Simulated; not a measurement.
# Ba4W2O12Fe2, PBE +U: a self-consistent calculation at fixed positions

Program: an electronic-structure code (development build), plane waves with its own PAW datasets. The cell matches entry 1533031 of the Crystallography Open Database, at 0.972 times its volume per atom.

## Input

Lengths are in Å, energies in eV and positions fractional. Keys for the starting density, mixing and convergence are left out.

```yaml
crystal:
  lattice:
    - [4.0289091, 4.0289091, 8.0578182]
    - [-4.0289091, 4.0289091, 0.0]
    - [4.0289091, 4.0289091, 0.0]
  atoms:
    - { symbol: Ba, position: [0.25, 0.0, 0.25] }
    - { symbol: Ba, position: [0.75, 0.5, 0.25] }
    - { symbol: Ba, position: [0.25, 0.5, 0.75] }
    - { symbol: Ba, position: [0.75, 0.0, 0.75] }
    - { symbol: W, position: [0.0, 0.0, 0.0] }
    - { symbol: W, position: [0.5, 0.5, 0.0] }
    - { symbol: O, position: [0.0, 0.7682, 0.2318] }
    - { symbol: O, position: [0.5, 0.2682, 0.2318] }
    - { symbol: O, position: [0.0, 0.2318, 0.2318] }
    - { symbol: O, position: [0.5, 0.7318, 0.2318] }
    - { symbol: O, position: [0.0, 0.2318, 0.7682] }
    - { symbol: O, position: [0.5, 0.7318, 0.7682] }
    - { symbol: O, position: [0.0, 0.7682, 0.7682] }
    - { symbol: O, position: [0.5, 0.2682, 0.7682] }
    - { symbol: O, position: [0.2318, 0.0, 0.7682] }
    - { symbol: O, position: [0.7318, 0.5, 0.7682] }
    - { symbol: O, position: [0.2682, 0.5, 0.2318] }
    - { symbol: O, position: [0.7682, 0.0, 0.2318] }
    - { symbol: Fe, position: [0.0, 0.5, 0.5] }
    - { symbol: Fe, position: [0.5, 0.0, 0.5] }
kpoints:
  mp_grid: { grid: [3, 3, 4], shift: [0.0, 0.0, 0.5] }
magnetization:
  spin_polarized: true
scf:
  occupations: { method: fermi_dirac }
hamiltonian:
  pseudopotentials: { kind: paw }
  xc: pbe
  hubbard:
    projectors: all-electron-ortho-atomic
    sites: [{ species: W, l: d, u: 3.03, j: 0.46 }]
basis:
  ecutwfc: 420
```

## Result

- Free energy: -60348.2952 eV per cell, -3017.4148 eV per atom (its zero depends on the PAW datasets)
- Energy extrapolated to zero smearing: -60348.1916 eV per cell
- Valence electrons: 172
- k-points at the start of the run: 12
- Spin: collinear
- Total spin moment of the cell: about 8.0 μB

Electrons near each atom are the smooth valence density's integral over a sphere (radii in Å: Ba 1.40, W 1.40, O 0.95, Fe 1.40). The spheres may overlap, only waves up to 11 Å⁻¹ are summed, and the values aren't ionic charges. The spin moments are the program's own, from other spheres that don't overlap.

| Atom | Electrons | Spin moment, μB |
|---|---|---|
| Ba 1 | 7.42 | -0.01 |
| Ba 2 | 7.42 | -0.01 |
| Ba 3 | 7.42 | -0.01 |
| Ba 4 | 7.42 | -0.01 |
| W 5 | 14.15 | -0.03 |
| W 6 | 14.15 | -0.03 |
| O 7 | 5.79 | 0.07 |
| O 8 | 5.79 | 0.07 |
| O 9 | 5.79 | 0.07 |
| O 10 | 5.79 | 0.07 |
| O 11 | 5.79 | 0.07 |
| O 12 | 5.79 | 0.07 |
| O 13 | 5.79 | 0.07 |
| O 14 | 5.79 | 0.07 |
| O 15 | 5.79 | 0.07 |
| O 16 | 5.79 | 0.07 |
| O 17 | 5.79 | 0.07 |
| O 18 | 5.79 | 0.07 |
| Fe 19 | 15.30 | 3.45 |
| Fe 20 | 15.30 | 3.45 |

Long-wave Fourier components of the smooth valence density, as its integral over the cell times exp(-iG·r), in electrons:

| h k l | d, Å | Re | Im |
|---|---|---|---|
| 0 0 1 | 4.652 | 0.66 | 0.00 |
| 1 1 0 | 4.652 | 0.66 | 0.00 |
| 1 -1 0 | 4.652 | 0.66 | 0.00 |
| 2 0 1 | 4.652 | 0.66 | 0.00 |
| 1 1 1 | 4.029 | 44.4 | 0.00 |
| 1 -1 1 | 4.029 | 44.4 | 0.00 |
| 2 0 0 | 4.029 | 44.4 | 0.00 |
| 0 2 0 | 2.849 | 31.2 | 0.00 |
| 1 1 -1 | 2.849 | 31.2 | 0.00 |
| 1 -1 -1 | 2.849 | 31.2 | 0.00 |
| 2 0 2 | 2.849 | 31.2 | 0.00 |
| 3 1 1 | 2.849 | 31.2 | 0.00 |
| 3 -1 1 | 2.849 | 31.2 | 0.00 |
| 3 1 0 | 2.429 | -10.6 | 0.00 |

This state isn't known to be the ground state.
